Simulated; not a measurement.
# F12K2Nb2, r2SCAN: a self-consistent calculation at fixed positions

Program: an electronic-structure code (development build), plane waves with its own PAW datasets. The cell is strained, with displaced atoms. It was generated, and needn't be a real material.

## Input

Lengths are in Å, energies in eV and positions fractional. Keys for the starting density, mixing and convergence are left out.

```yaml
crystal:
  lattice:
    - [5.195471, 0.068473, -0.044421]
    - [0.068473, 4.952417, -0.040585]
    - [-0.086183, -0.07874, 10.000624]
  atoms:
    - { symbol: F, position: [0.283725, 0.126901, 0.11464] }
    - { symbol: F, position: [0.139539, 0.721867, 0.897899] }
    - { symbol: F, position: [0.713352, 0.863249, 0.112475] }
    - { symbol: F, position: [0.867486, 0.257787, 0.891805] }
    - { symbol: F, position: [0.691062, 0.114084, 0.610174] }
    - { symbol: F, position: [0.863863, 0.678591, 0.397441] }
    - { symbol: F, position: [0.292058, 0.872165, 0.611403] }
    - { symbol: F, position: [0.173045, 0.270911, 0.394454] }
    - { symbol: F, position: [0.293022, 0.711082, 0.258069] }
    - { symbol: F, position: [0.713584, 0.715787, 0.754873] }
    - { symbol: F, position: [0.70558, 0.261357, 0.249885] }
    - { symbol: F, position: [0.27619, 0.275772, 0.758969] }
    - { symbol: K, position: [0.530144, 0.493811, 0.991852] }
    - { symbol: K, position: [0.528924, 0.504871, 0.485721] }
    - { symbol: Nb, position: [0.98254, 0.987242, 0.244412] }
    - { symbol: Nb, position: [0.979234, 0.993874, 0.75223] }
kpoints:
  mp_grid: { grid: [4, 4, 2], shift: [0.0, 0.5, 0.5] }
magnetization:
  spin_polarized: false
scf:
  occupations: { method: methfessel_paxton, width: 0.2194 }
  lower_state_search: "off"
hamiltonian:
  pseudopotentials: { kind: paw }
  xc: r2scan
basis:
  ecutwfc: 500
```

## Result

- Free energy: -21940.5806 eV per cell, -1371.2863 eV per atom (its zero depends on the PAW datasets)
- Energy extrapolated to zero smearing: -21940.5806 eV per cell
- Valence electrons: 128
- k-points at the start of the run: 16
- Spin: not polarised

Electrons near each atom are the smooth valence density's integral over a sphere (radii in Å: F 0.96, K 1.40, Nb 1.40). The spheres may overlap, only waves up to 11 Å⁻¹ are summed, and the values aren't ionic charges.

| Atom | Electrons |
|---|---|
| F 1 | 6.64 |
| F 2 | 6.66 |
| F 3 | 6.70 |
| F 4 | 6.71 |
| F 5 | 6.66 |
| F 6 | 6.66 |
| F 7 | 6.63 |
| F 8 | 6.63 |
| F 9 | 6.66 |
| F 10 | 6.70 |
| F 11 | 6.70 |
| F 12 | 6.67 |
| K 13 | 7.90 |
| K 14 | 7.97 |
| Nb 15 | 10.88 |
| Nb 16 | 10.98 |

Long-wave Fourier components of the smooth valence density, as its integral over the cell times exp(-iG·r), in electrons:

| h k l | d, Å | Re | Im |
|---|---|---|---|
| 0 0 1 | 9.999 | 0.53 | -0.40 |
| 1 0 0 | 5.194 | 7.84 | 3.22 |
| 0 0 2 | 4.999 | -20.0 | 2.91 |
| 0 1 0 | 4.951 | 13.3 | 0.83 |
| 1 0 -1 | 4.641 | 2.90 | -0.53 |
| 1 0 1 | 4.577 | 1.68 | 2.01 |
| 0 1 -1 | 4.465 | 1.62 | -2.00 |
| 0 1 1 | 4.409 | 1.51 | 1.02 |
| 1 0 -2 | 3.632 | -19.6 | -17.9 |
| 1 1 0 | 3.632 | 18.7 | 0.94 |
| 1 0 2 | 3.572 | -16.8 | 18.2 |
| 0 1 -2 | 3.546 | -22.0 | 23.2 |
| 1 -1 0 | 3.536 | 21.2 | -1.80 |
| 0 1 2 | 3.490 | -19.6 | -23.1 |

This state isn't known to be the ground state.
